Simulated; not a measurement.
# Ba2O6NH3, r2SCAN: a self-consistent calculation at fixed positions

Program: an electronic-structure code (development build), plane waves with its own PAW datasets. The cell is strained, with displaced atoms. It was generated, and needn't be a real material.

## Input

Lengths are in Å, energies in eV and positions fractional. Keys for the starting density, mixing and convergence are left out.

```yaml
crystal:
  lattice:
    - [3.370654, 6.050981, 0.021813]
    - [-3.372082, 6.051805, 0.088065]
    - [-0.036477, 0.034928, 3.774959]
  atoms:
    - { symbol: Ba, position: [0.336764, 0.335445, 0.003623] }
    - { symbol: Ba, position: [0.667405, 0.666181, 0.001247] }
    - { symbol: O, position: [0.178508, 0.01261, 0.995063] }
    - { symbol: O, position: [0.004429, 0.827742, 0.998833] }
    - { symbol: O, position: [0.806746, 0.187978, 0.996265] }
    - { symbol: "N", position: [0.992916, 0.996473, 0.973062] }
    - { symbol: O, position: [0.446609, 0.55054, 0.498938] }
    - { symbol: O, position: [0.555619, 0.989839, 0.497391] }
    - { symbol: O, position: [0.002423, 0.447014, 0.491554] }
    - { symbol: H, position: [0.31385, 0.694539, 0.476622] }
    - { symbol: H, position: [0.700144, 0.99566, 0.491487] }
    - { symbol: H, position: [0.008801, 0.30926, 0.488095] }
kpoints:
  mp_grid: { grid: [3, 3, 5], shift: [0.0, 0.0, 0.0] }
magnetization:
  spin_polarized: false
scf:
  occupations: { method: fermi_dirac, width: 0.0148 }
  lower_state_search: "off"
hamiltonian:
  pseudopotentials: { kind: paw }
  xc: r2scan
basis:
  ecutwfc: 500
```

## Result

- Free energy: -15776.5653 eV per cell, -1314.7138 eV per atom (its zero depends on the PAW datasets)
- Energy extrapolated to zero smearing: -15776.5653 eV per cell
- Valence electrons: 64
- k-points at the start of the run: 23
- Spin: not polarised

Electrons near each atom are the smooth valence density's integral over a sphere (radii in Å: Ba 1.40, O 0.95, N 1.02, H 0.66). The spheres may overlap, only waves up to 11 Å⁻¹ are summed, and the values aren't ionic charges.

| Atom | Electrons |
|---|---|
| Ba 1 | 7.38 |
| Ba 2 | 7.38 |
| O 3 | 5.82 |
| O 4 | 6.29 |
| O 5 | 5.96 |
| N 6 | 6.87 |
| O 7 | 5.88 |
| O 8 | 5.80 |
| O 9 | 5.89 |
| H 10 | 1.15 |
| H 11 | 0.94 |
| H 12 | 1.16 |

Long-wave Fourier components of the smooth valence density, as its integral over the cell times exp(-iG·r), in electrons:

| h k l | d, Å | Re | Im |
|---|---|---|---|
| 1 1 0 | 6.051 | 2.39 | 0.05 |
| 1 0 0 | 5.889 | 1.88 | 0.27 |
| 0 1 0 | 5.889 | 2.17 | -0.31 |
| 0 0 1 | 3.774 | 10.8 | 0.20 |
| 2 1 0 | 3.462 | 6.10 | -2.47 |
| 1 2 0 | 3.461 | 6.27 | 2.23 |
| 1 -1 0 | 3.371 | 6.52 | 3.10 |
| 1 1 1 | 3.229 | 12.2 | 1.18 |
| 0 1 1 | 3.216 | 11.8 | 0.25 |
| 1 0 -1 | 3.189 | 11.5 | -0.30 |
| 1 1 -1 | 3.176 | 12.0 | -0.80 |
| 1 0 1 | 3.166 | 11.3 | 0.81 |
| 0 1 -1 | 3.141 | 11.8 | -1.71 |
| 2 2 0 | 3.025 | 9.97 | 2.00 |

This state isn't known to be the ground state.
